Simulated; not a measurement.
# Si4Gd4Co2, a composed functional: a self-consistent calculation at fixed positions

Program: an electronic-structure code (development build), plane waves with its own PAW datasets. The cell is a slab in vacuum. It was generated, and needn't be a real material.

## Input

Lengths are in Å, energies in eV and positions fractional. Keys for the starting density, mixing and convergence are left out.

```yaml
crystal:
  lattice:
    - [5.460817, 0.0, 0.0]
    - [-1.3291, 8.873832, 0.0]
    - [0.0, 0.0, 14.642082]
  atoms:
    - { symbol: Si, position: [0.140838, 0.627853, 0.116181] }
    - { symbol: Si, position: [0.561457, 0.512246, 0.193064] }
    - { symbol: Gd, position: [0.189643, 0.916379, 0.097023] }
    - { symbol: Gd, position: [0.488209, 0.18675, 0.218849] }
    - { symbol: Gd, position: [0.639971, 0.679712, 0.026322] }
    - { symbol: Gd, position: [0.318952, 0.315937, 0.026525] }
    - { symbol: Co, position: [0.827454, 0.413531, 0.093824] }
    - { symbol: Co, position: [0.902675, 0.707421, 0.215411] }
    - { symbol: Si, position: [0.721876, 0.91225, 0.148002] }
    - { symbol: Si, position: [0.939216, 0.175106, 0.152669] }
kpoints:
  mp_grid: { grid: [4, 2, 1], shift: [0.5, 0.0, 0.0] }
magnetization:
  spin_polarized: false
scf:
  occupations: { method: fermi_dirac }
  lower_state_search: "off"
hamiltonian:
  pseudopotentials: { kind: paw }
  xc:
    exchange: { pbe: { weight: 1.0, kappa: 1.182, mu: 0.1174 } }
    correlation: lyp
basis:
  ecutwfc: 420
```

## Result

- Free energy: -49429.8133 eV per cell, -4942.9813 eV per atom (its zero depends on the PAW datasets)
- Energy extrapolated to zero smearing: -49428.0715 eV per cell
- Valence electrons: 122
- k-points at the start of the run: 4
- Spin: not polarised

Electrons near each atom are the smooth valence density's integral over a sphere (radii in Å: Si 1.40, Gd 1.40, Co 1.39). The spheres may overlap, only waves up to 11 Å⁻¹ are summed, and the values aren't ionic charges.

| Atom | Electrons |
|---|---|
| Si 1 | 3.56 |
| Si 2 | 3.26 |
| Gd 3 | 16.07 |
| Gd 4 | 15.96 |
| Gd 5 | 15.96 |
| Gd 6 | 15.87 |
| Co 7 | 16.67 |
| Co 8 | 16.69 |
| Si 9 | 3.41 |
| Si 10 | 3.35 |

Long-wave Fourier components of the smooth valence density, as its integral over the cell times exp(-iG·r), in electrons:

| h k l | d, Å | Re | Im |
|---|---|---|---|
| 0 0 1 | 14.642 | 78.4 | -71.1 |
| 0 1 0 | 8.874 | -12.8 | 1.73 |
| 0 1 1 | 7.589 | -11.8 | 2.21 |
| 0 1 -1 | 7.589 | -14.7 | 0.03 |
| 0 0 2 | 7.321 | 8.47 | -65.6 |
| 0 1 2 | 5.647 | -11.6 | 2.91 |
| 0 1 -2 | 5.647 | -15.0 | -4.68 |
| 1 0 0 | 5.401 | -3.60 | 8.44 |
| 1 0 1 | 5.067 | 6.07 | -1.94 |
| 1 0 -1 | 5.067 | -12.6 | 3.96 |
| 1 -1 0 | 4.950 | 14.5 | -41.8 |
| 0 0 3 | 4.881 | -7.41 | -21.3 |
| 1 -1 1 | 4.690 | -20.5 | -16.1 |
| 1 -1 -1 | 4.690 | 49.3 | -19.1 |

This state isn't known to be the ground state.
